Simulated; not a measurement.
# LiBr, LDA: a self-consistent calculation at fixed positions

Program: an electronic-structure code (development build), plane waves with its own PAW datasets. The cell is a crystal's, with a point defect. It was generated, and needn't be a real material.

## Input

Lengths are in Å, energies in eV and positions fractional. Keys for the starting density, mixing and convergence are left out.

```yaml
crystal:
  lattice:
    - [-0.007151, 2.777859, 3.015237]
    - [2.846814, 0.076398, 2.931688]
    - [2.895876, 2.743372, 0.027336]
  atoms:
    - { symbol: Li, position: [0.997575, 0.003527, 0.999638] }
    - { symbol: Br, position: [0.494405, 0.495887, 0.518052] }
kpoints:
  mp_grid: { grid: [5, 6, 6], shift: [0.0, 0.0, 0.0] }
magnetization:
  spin_polarized: false
scf:
  occupations: { method: tetrahedron }
  lower_state_search: "off"
hamiltonian:
  pseudopotentials: { kind: paw }
  xc: lda
basis:
  ecutwfc: 420
```

## Result

- Free energy: -2898.5193 eV per cell, -1449.2597 eV per atom (its zero depends on the PAW datasets)
- Valence electrons: 10
- k-points at the start of the run: 92
- Spin: not polarised

Electrons near each atom are the smooth valence density's integral over a sphere (radii in Å: Li 1.40, Br 1.40). The spheres may overlap, only waves up to 11 Å⁻¹ are summed, and the values aren't ionic charges.

| Atom | Electrons |
|---|---|
| Li 1 | 2.43 |
| Br 2 | 6.08 |

Long-wave Fourier components of the smooth valence density, as its integral over the cell times exp(-iG·r), in electrons:

| h k l | d, Å | Re | Im |
|---|---|---|---|
| 1 0 0 | 3.333 | -1.56 | -0.09 |
| 1 1 1 | 3.327 | -1.55 | 0.18 |
| 0 0 1 | 3.281 | -1.47 | 0.40 |
| 0 1 0 | 3.207 | -1.38 | -0.13 |
| 1 1 0 | 2.958 | 4.57 | 0.16 |
| 0 1 1 | 2.874 | 4.38 | -0.26 |
| 1 0 1 | 2.721 | 4.01 | -0.15 |
| 1 0 -1 | 2.082 | 2.45 | 0.16 |
| 2 1 1 | 2.043 | 2.35 | 0.00 |
| 1 2 1 | 2.041 | 2.36 | -0.06 |
| 1 1 2 | 1.991 | 2.20 | -0.12 |
| 0 1 -1 | 1.964 | 2.14 | 0.06 |
| 1 -1 0 | 1.961 | 2.13 | 0.06 |
| 2 1 0 | 1.792 | 1.08 | -0.02 |

This state isn't known to be the ground state.
